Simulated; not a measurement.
# TiCoSn, r2SCAN: a self-consistent calculation at fixed positions

Program: an electronic-structure code (development build), plane waves with its own PAW datasets. The cell is strained, with displaced atoms. It was generated, and needn't be a real material.

## Input

Lengths are in Å, energies in eV and positions fractional. Keys for the starting density, mixing and convergence are left out.

```yaml
crystal:
  lattice:
    - [-0.046465, 3.044093, 3.148539]
    - [2.983996, 0.019192, 3.082883]
    - [3.009171, 3.003612, -0.005984]
  atoms:
    - { symbol: Ti, position: [0.259153, 0.299592, 0.228884] }
    - { symbol: Co, position: [0.053302, 0.95548, 0.032093] }
    - { symbol: Sn, position: [0.458088, 0.527978, 0.484153] }
kpoints:
  mp_grid: { grid: [5, 5, 5], shift: [0.0, 0.5, 0.5] }
magnetization:
  spin_polarized: false
scf:
  occupations: { method: fermi_dirac }
  lower_state_search: "off"
hamiltonian:
  pseudopotentials: { kind: paw }
  xc: r2scan
basis:
  ecutwfc: 500
```

## Result

- Free energy: -13672.6682 eV per cell, -4557.5561 eV per atom (its zero depends on the PAW datasets)
- Energy extrapolated to zero smearing: -13672.6164 eV per cell
- Valence electrons: 43
- k-points at the start of the run: 63
- Spin: not polarised

Electrons near each atom are the smooth valence density's integral over a sphere (radii in Å: Ti 1.40, Co 1.39, Sn 1.40). The spheres may overlap, only waves up to 11 Å⁻¹ are summed, and the values aren't ionic charges.

| Atom | Electrons |
|---|---|
| Ti 1 | 11.17 |
| Co 2 | 16.63 |
| Sn 3 | 12.58 |

Long-wave Fourier components of the smooth valence density, as its integral over the cell times exp(-iG·r), in electrons:

| h k l | d, Å | Re | Im |
|---|---|---|---|
| 1 0 0 | 3.580 | 3.37 | -15.2 |
| 0 0 1 | 3.517 | 5.18 | -11.7 |
| 1 1 1 | 3.508 | 5.99 | 2.69 |
| 0 1 0 | 3.480 | 1.45 | -2.27 |
| 1 1 0 | 3.118 | 14.2 | 2.79 |
| 0 1 1 | 3.019 | 13.6 | 1.71 |
| 1 0 1 | 3.014 | 11.2 | -4.18 |
| 1 0 -1 | 2.195 | 21.4 | -1.44 |
| 2 1 1 | 2.188 | 19.0 | -4.76 |
| 0 1 -1 | 2.146 | 19.2 | 0.92 |
| 1 2 1 | 2.144 | 20.2 | -2.37 |
| 1 -1 0 | 2.140 | 18.5 | -2.11 |
| 1 1 2 | 2.126 | 19.6 | -3.42 |
| 2 1 0 | 1.892 | 5.80 | -1.09 |

This state isn't known to be the ground state.
